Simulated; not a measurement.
# SnBr3Mn, LDA +U with spin-orbit coupling: a self-consistent calculation at fixed positions

Program: an electronic-structure code (development build), plane waves with its own PAW datasets. The cell is a known structure type with other elements put in, then strained and with its atoms displaced. It was generated, and needn't be a real material.

## Input

Lengths are in Å, energies in eV and positions fractional. Keys for the starting density, mixing and convergence are left out.

```yaml
crystal:
  lattice:
    - [5.649499, -0.041944, 0.034855]
    - [-0.041944, 5.767926, -0.05512]
    - [0.034855, -0.05512, 5.778213]
  atoms:
    - { symbol: Sn, position: [0.474758, 0.521184, 0.491147] }
    - { symbol: Br, position: [0.99189, 0.508829, 0.493645] }
    - { symbol: Br, position: [0.488612, 0.983557, 0.514983] }
    - { symbol: Br, position: [0.494698, 0.477099, 0.026059] }
    - { symbol: Mn, position: [0.975069, 0.002151, 0.996231], spin: 4.5, spin_axis: [0.00603, -0.00954, 0.99994] }
kpoints:
  mp_grid: { grid: [3, 3, 3], shift: [0.0, 0.5, 0.0] }
magnetization:
  noncollinear: true
  spin_orbit: true
scf:
  occupations: { method: fermi_dirac }
hamiltonian:
  pseudopotentials: { kind: paw_fr }
  xc: lda
  hubbard:
    projectors: all-electron-ortho-atomic
    sites: [{ species: Mn, l: d, u: 7.05, j: 0.7 }]
basis:
  ecutwfc: 420
```

## Result

- Free energy: -17804.1115 eV per cell, -3560.8223 eV per atom (its zero depends on the PAW datasets)
- Energy extrapolated to zero smearing: -17804.0991 eV per cell
- Valence electrons: 50
- k-points at the start of the run: 27
- Spin: spinor wavefunctions
- Total spin moment of the cell: about (0.0, -0.1, 5.9) μB

Electrons near each atom are the smooth valence density's integral over a sphere (radii in Å: Sn 1.40, Br 1.40, Mn 1.40). The spheres may overlap, only waves up to 11 Å⁻¹ are summed, and the values aren't ionic charges. The spin moments are the program's own, under a smooth weight round each atom that overlaps its neighbours', so an atom can show some of a neighbour's spin and they needn't add up to the total.

| Atom | Electrons | Spin moment (x, y, z), μB |
|---|---|---|
| Sn 1 | 12.12 | 0.00, 0.00, 0.00 |
| Br 2 | 6.03 | 0.00, 0.00, 0.02 |
| Br 3 | 6.04 | 0.00, 0.00, 0.03 |
| Br 4 | 6.02 | 0.00, 0.00, 0.03 |
| Mn 5 | 13.35 | 0.03, -0.04, 4.67 |

Eigenvalues of the Hubbard occupation matrices (spin and orbital together):

- Mn 5 3d: 0.00 0.00 0.00 0.00 0.00 1.00 1.00 1.00 1.00 1.00

Long-wave Fourier components of the smooth valence density, as its integral over the cell times exp(-iG·r), in electrons:

| h k l | d, Å | Re | Im |
|---|---|---|---|
| 0 0 1 | 5.777 | -4.24 | -0.93 |
| 0 1 0 | 5.767 | -4.07 | 1.44 |
| 1 0 0 | 5.649 | -4.12 | -0.09 |
| 0 1 -1 | 4.121 | 17.4 | -4.93 |
| 1 -1 0 | 4.065 | 16.7 | 4.03 |
| 1 0 1 | 4.063 | 16.9 | 4.27 |
| 0 1 1 | 4.043 | 17.2 | -0.68 |
| 1 0 -1 | 4.015 | 17.1 | 2.38 |
| 1 1 0 | 4.006 | 17.1 | 1.94 |
| 1 -1 1 | 3.359 | 12.4 | -1.78 |
| 1 1 -1 | 3.299 | 11.6 | 3.39 |
| 1 -1 -1 | 3.291 | 12.1 | 0.13 |
| 1 1 1 | 3.285 | 11.8 | 1.50 |
| 0 0 2 | 2.889 | 25.5 | 0.14 |

This state isn't known to be the ground state.
